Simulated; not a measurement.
# Ni3N, HSE06: a self-consistent calculation at fixed positions

Program: an electronic-structure code (development build), plane waves with its own PAW datasets. The cell is a known structure type with other elements put in, at an estimated volume. It was generated, and needn't be a real material.

## Input

Lengths are in Å, energies in eV and positions fractional. Keys for the starting density, mixing and convergence are left out.

```yaml
crystal:
  lattice:
    - [3.665639, 0.0, 0.0]
    - [0.0, 3.665639, 0.0]
    - [0.0, 0.0, 3.665639]
  atoms:
    - { symbol: Ni, position: [0.5, 0.0, 0.0], spin: 2.0 }
    - { symbol: Ni, position: [0.0, 0.5, 0.0], spin: 2.0 }
    - { symbol: Ni, position: [0.0, 0.0, 0.5], spin: 2.0 }
    - { symbol: "N", position: [0.0, 0.0, 0.0] }
kpoints:
  mp_grid: { grid: [5, 5, 5], shift: [0, 0, 0] }
magnetization:
  spin_polarized: true
scf:
  occupations: { method: gaussian, width: 0.168 }
hamiltonian:
  pseudopotentials: { kind: paw }
  xc: hse06
basis:
  ecutwfc: 420
```

## Result

- Free energy: -17896.4982 eV per cell, -4474.1246 eV per atom (its zero depends on the PAW datasets)
- Energy extrapolated to zero smearing: -17896.4982 eV per cell
- Valence electrons: 59
- k-points at the start of the run: 10
- Spin: collinear
- Total spin moment of the cell: about 3.0 μB

Electrons near each atom are the smooth valence density's integral over a sphere (radii in Å: Ni 1.38, N 1.02). The spheres may overlap, only waves up to 11 Å⁻¹ are summed, and the values aren't ionic charges. The spin moments are the program's own, from other spheres that don't overlap.

| Atom | Electrons | Spin moment, μB |
|---|---|---|
| Ni 1 | 18.31 | 0.94 |
| Ni 2 | 18.31 | 0.94 |
| Ni 3 | 18.31 | 0.94 |
| N 4 | 5.41 | 0.15 |

Long-wave Fourier components of the smooth valence density, as its integral over the cell times exp(-iG·r), in electrons:

| h k l | d, Å | Re | Im |
|---|---|---|---|
| 0 0 1 | 3.666 | 18.5 | 0.00 |
| 0 1 0 | 3.666 | 18.5 | 0.00 |
| 1 0 0 | 3.666 | 18.5 | 0.00 |
| 0 1 1 | 2.592 | -9.67 | 0.00 |
| 0 1 -1 | 2.592 | -9.67 | 0.00 |
| 1 0 1 | 2.592 | -9.67 | 0.00 |
| 1 0 -1 | 2.592 | -9.67 | 0.00 |
| 1 1 0 | 2.592 | -9.67 | 0.00 |
| 1 -1 0 | 2.592 | -9.67 | 0.00 |
| 1 1 1 | 2.116 | -30.7 | 0.00 |
| 1 1 -1 | 2.116 | -30.7 | 0.00 |
| 1 -1 1 | 2.116 | -30.7 | 0.00 |
| 1 -1 -1 | 2.116 | -30.7 | 0.00 |
| 0 0 2 | 1.833 | 31.0 | 0.00 |

This state isn't known to be the ground state.
